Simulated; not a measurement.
# Sb2Bi6Fe, r2SCAN: a self-consistent calculation at fixed positions

Program: an electronic-structure code (development build), plane waves with its own PAW datasets. The cell is disordered. It was generated, and needn't be a real material.

## Input

Lengths are in Å, energies in eV and positions fractional. Keys for the starting density, mixing and convergence are left out.

```yaml
crystal:
  lattice:
    - [6.357636, -0.011915, -0.074944]
    - [0.900758, 7.586886, 0.157746]
    - [-0.510831, -2.341499, 6.312882]
  atoms:
    - { symbol: Sb, position: [0.552314, 0.131187, 0.923149] }
    - { symbol: Sb, position: [0.309016, 0.269855, 0.350252] }
    - { symbol: Bi, position: [0.967671, 0.431096, 0.050036] }
    - { symbol: Bi, position: [0.180405, 0.900224, 0.001294] }
    - { symbol: Bi, position: [0.021164, 0.917463, 0.52744] }
    - { symbol: Bi, position: [0.744792, 0.706448, 0.786663] }
    - { symbol: Bi, position: [0.455624, 0.655571, 0.322577] }
    - { symbol: Bi, position: [0.810681, 0.295261, 0.425682] }
    - { symbol: Fe, position: [0.365215, 0.483009, 0.821969] }
kpoints:
  mp_grid: { grid: [3, 3, 3], shift: [0.0, 0.5, 0.5] }
magnetization:
  spin_polarized: false
scf:
  occupations: { method: fermi_dirac, width: 0.0305 }
  lower_state_search: "off"
hamiltonian:
  pseudopotentials: { kind: paw }
  xc: r2scan
basis:
  ecutwfc: 500
```

## Result

- Free energy: -91943.9088 eV per cell, -10215.9899 eV per atom (its zero depends on the PAW datasets)
- Energy extrapolated to zero smearing: -91943.8918 eV per cell
- Valence electrons: 136
- k-points at the start of the run: 14
- Spin: not polarised

Electrons near each atom are the smooth valence density's integral over a sphere (radii in Å: Sb 1.40, Bi 1.40, Fe 1.40). The spheres may overlap, only waves up to 11 Å⁻¹ are summed, and the values aren't ionic charges.

| Atom | Electrons |
|---|---|
| Sb 1 | 12.91 |
| Sb 2 | 12.98 |
| Bi 3 | 12.69 |
| Bi 4 | 12.73 |
| Bi 5 | 12.70 |
| Bi 6 | 12.75 |
| Bi 7 | 12.69 |
| Bi 8 | 12.72 |
| Fe 9 | 15.00 |

Long-wave Fourier components of the smooth valence density, as its integral over the cell times exp(-iG·r), in electrons:

| h k l | d, Å | Re | Im |
|---|---|---|---|
| 0 1 0 | 7.172 | -11.9 | -5.06 |
| 0 0 1 | 6.357 | 8.55 | 2.20 |
| 1 0 0 | 6.307 | -4.29 | -8.62 |
| 0 1 -1 | 5.790 | 11.1 | 1.47 |
| 1 1 0 | 4.970 | 11.0 | 2.04 |
| 1 0 -1 | 4.595 | 3.08 | -2.48 |
| 1 1 -1 | 4.548 | 2.05 | 7.90 |
| 1 -1 0 | 4.533 | 10.2 | -5.17 |
| 1 0 1 | 4.368 | -14.9 | -10.4 |
| 0 1 1 | 4.133 | -15.7 | 3.84 |
| 1 -1 1 | 4.030 | -14.3 | 5.08 |
| 0 2 -1 | 3.681 | 17.0 | -19.8 |
| 0 2 0 | 3.586 | -4.02 | 10.5 |
| 1 1 1 | 3.490 | -30.8 | 0.99 |

This state isn't known to be the ground state.
